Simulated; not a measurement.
# O8Sb2Se2, RPBE: a self-consistent calculation at fixed positions

Program: an electronic-structure code (development build), plane waves with its own PAW datasets. The cell is a known structure type with other elements put in, then strained and with its atoms displaced. It was generated, and needn't be a real material.

## Input

Lengths are in Å, energies in eV and positions fractional. Keys for the starting density, mixing and convergence are left out.

```yaml
crystal:
  lattice:
    - [4.426491, -0.052523, 0.032204]
    - [-0.165175, 6.419584, -0.092874]
    - [-2.080063, -3.274083, 6.01091]
  atoms:
    - { symbol: O, position: [0.32945, 0.762583, 0.198732] }
    - { symbol: Sb, position: [0.369967, 0.128982, 0.23389] }
    - { symbol: O, position: [0.83533, 0.250376, 0.486489] }
    - { symbol: O, position: [0.687519, 0.059082, 0.095788] }
    - { symbol: O, position: [0.395755, 0.423091, 0.202678] }
    - { symbol: O, position: [0.809346, 0.77494, 0.516938] }
    - { symbol: Se, position: [0.865123, 0.378712, 0.740448] }
    - { symbol: Sb, position: [0.639979, 0.884049, 0.771582] }
    - { symbol: O, position: [0.101397, 0.947588, 0.910072] }
    - { symbol: O, position: [0.646855, 0.575479, 0.790493] }
    - { symbol: O, position: [0.616973, 0.189217, 0.731895] }
    - { symbol: Se, position: [0.628529, 0.610255, 0.239355] }
kpoints:
  mp_grid: { grid: [4, 3, 3], shift: [0.0, 0.5, 0.0] }
magnetization:
  spin_polarized: false
scf:
  occupations: { method: cold, width: 0.0138 }
  lower_state_search: "off"
hamiltonian:
  pseudopotentials: { kind: paw }
  xc: rpbe
basis:
  ecutwfc: 420
```

## Result

- Free energy: -28475.5026 eV per cell, -2372.9586 eV per atom (its zero depends on the PAW datasets)
- Energy extrapolated to zero smearing: -28475.5025 eV per cell
- Valence electrons: 110
- k-points at the start of the run: 19
- Spin: not polarised

Electrons near each atom are the smooth valence density's integral over a sphere (radii in Å: O 0.95, Sb 1.40, Se 1.40). The spheres may overlap, only waves up to 11 Å⁻¹ are summed, and the values aren't ionic charges.

| Atom | Electrons |
|---|---|
| O 1 | 5.76 |
| Sb 2 | 13.58 |
| O 3 | 5.95 |
| O 4 | 5.81 |
| O 5 | 6.32 |
| O 6 | 5.86 |
| Se 7 | 18.32 |
| Sb 8 | 13.56 |
| O 9 | 5.78 |
| O 10 | 5.96 |
| O 11 | 5.98 |
| Se 12 | 18.18 |

Long-wave Fourier components of the smooth valence density, as its integral over the cell times exp(-iG·r), in electrons:

| h k l | d, Å | Re | Im |
|---|---|---|---|
| 0 0 1 | 5.978 | 5.59 | 0.18 |
| 0 1 -1 | 5.723 | 3.44 | 0.82 |
| 0 1 0 | 5.585 | 1.11 | -1.37 |
| 1 0 0 | 4.169 | -21.3 | 29.6 |
| 1 0 -1 | 4.129 | 19.1 | -29.3 |
| 1 -1 0 | 3.707 | 1.20 | -2.91 |
| 1 1 -1 | 3.580 | 0.19 | 3.47 |
| 0 1 -2 | 3.431 | 17.7 | -0.54 |
| 0 1 1 | 3.342 | 9.67 | 5.34 |
| 0 2 -1 | 3.208 | 48.0 | -3.06 |
| 1 -1 1 | 3.192 | -5.80 | -19.4 |
| 1 -1 -1 | 3.110 | 9.60 | 17.3 |
| 1 1 -2 | 3.077 | 3.82 | 18.0 |
| 1 1 0 | 3.065 | -4.44 | -15.6 |

This state isn't known to be the ground state.
